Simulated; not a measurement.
# Rh3Sc, r2SCAN: a self-consistent calculation at fixed positions

Program: an electronic-structure code (development build), plane waves with its own PAW datasets. The cell is a known structure type with other elements put in, at an estimated volume. It was generated, and needn't be a real material.

## Input

Lengths are in Å, energies in eV and positions fractional. Keys for the starting density, mixing and convergence are left out.

```yaml
crystal:
  lattice:
    - [3.774637, 0.0, 0.0]
    - [0.0, 3.774637, 0.0]
    - [0.0, 0.0, 3.774637]
  atoms:
    - { symbol: Rh, position: [0.0, 0.5, 0.5] }
    - { symbol: Rh, position: [0.5, 0.0, 0.5] }
    - { symbol: Rh, position: [0.5, 0.5, 0.0] }
    - { symbol: Sc, position: [0.0, 0.0, 0.0] }
kpoints:
  mp_grid: { grid: [5, 5, 5], shift: [0.5, 0.5, 0.5] }
magnetization:
  spin_polarized: false
scf:
  occupations: { method: gaussian, width: 0.1404 }
  lower_state_search: "off"
hamiltonian:
  pseudopotentials: { kind: paw }
  xc: r2scan
basis:
  ecutwfc: 500
```

## Result

- Free energy: -21388.6950 eV per cell, -5347.1737 eV per atom (its zero depends on the PAW datasets)
- Energy extrapolated to zero smearing: -21388.6804 eV per cell
- Valence electrons: 62
- k-points at the start of the run: 10
- Spin: not polarised

Electrons near each atom are the smooth valence density's integral over a sphere (radii in Å: Rh 1.40, Sc 1.40). The spheres may overlap, only waves up to 11 Å⁻¹ are summed, and the values aren't ionic charges.

| Atom | Electrons |
|---|---|
| Rh 1 | 16.65 |
| Rh 2 | 16.65 |
| Rh 3 | 16.65 |
| Sc 4 | 10.17 |

Long-wave Fourier components of the smooth valence density, as its integral over the cell times exp(-iG·r), in electrons:

| h k l | d, Å | Re | Im |
|---|---|---|---|
| 0 0 1 | 3.775 | -5.02 | 0.00 |
| 0 1 0 | 3.775 | -5.02 | 0.00 |
| 1 0 0 | 3.775 | -5.02 | 0.00 |
| 0 1 1 | 2.669 | -3.93 | 0.00 |
| 0 1 -1 | 2.669 | -3.93 | 0.00 |
| 1 0 1 | 2.669 | -3.93 | 0.00 |
| 1 0 -1 | 2.669 | -3.93 | 0.00 |
| 1 1 0 | 2.669 | -3.93 | 0.00 |
| 1 -1 0 | 2.669 | -3.93 | 0.00 |
| 1 1 1 | 2.179 | 27.2 | 0.00 |
| 1 1 -1 | 2.179 | 27.2 | 0.00 |
| 1 -1 1 | 2.179 | 27.2 | 0.00 |
| 1 -1 -1 | 2.179 | 27.2 | 0.00 |
| 0 0 2 | 1.887 | 21.9 | 0.00 |

This state isn't known to be the ground state.
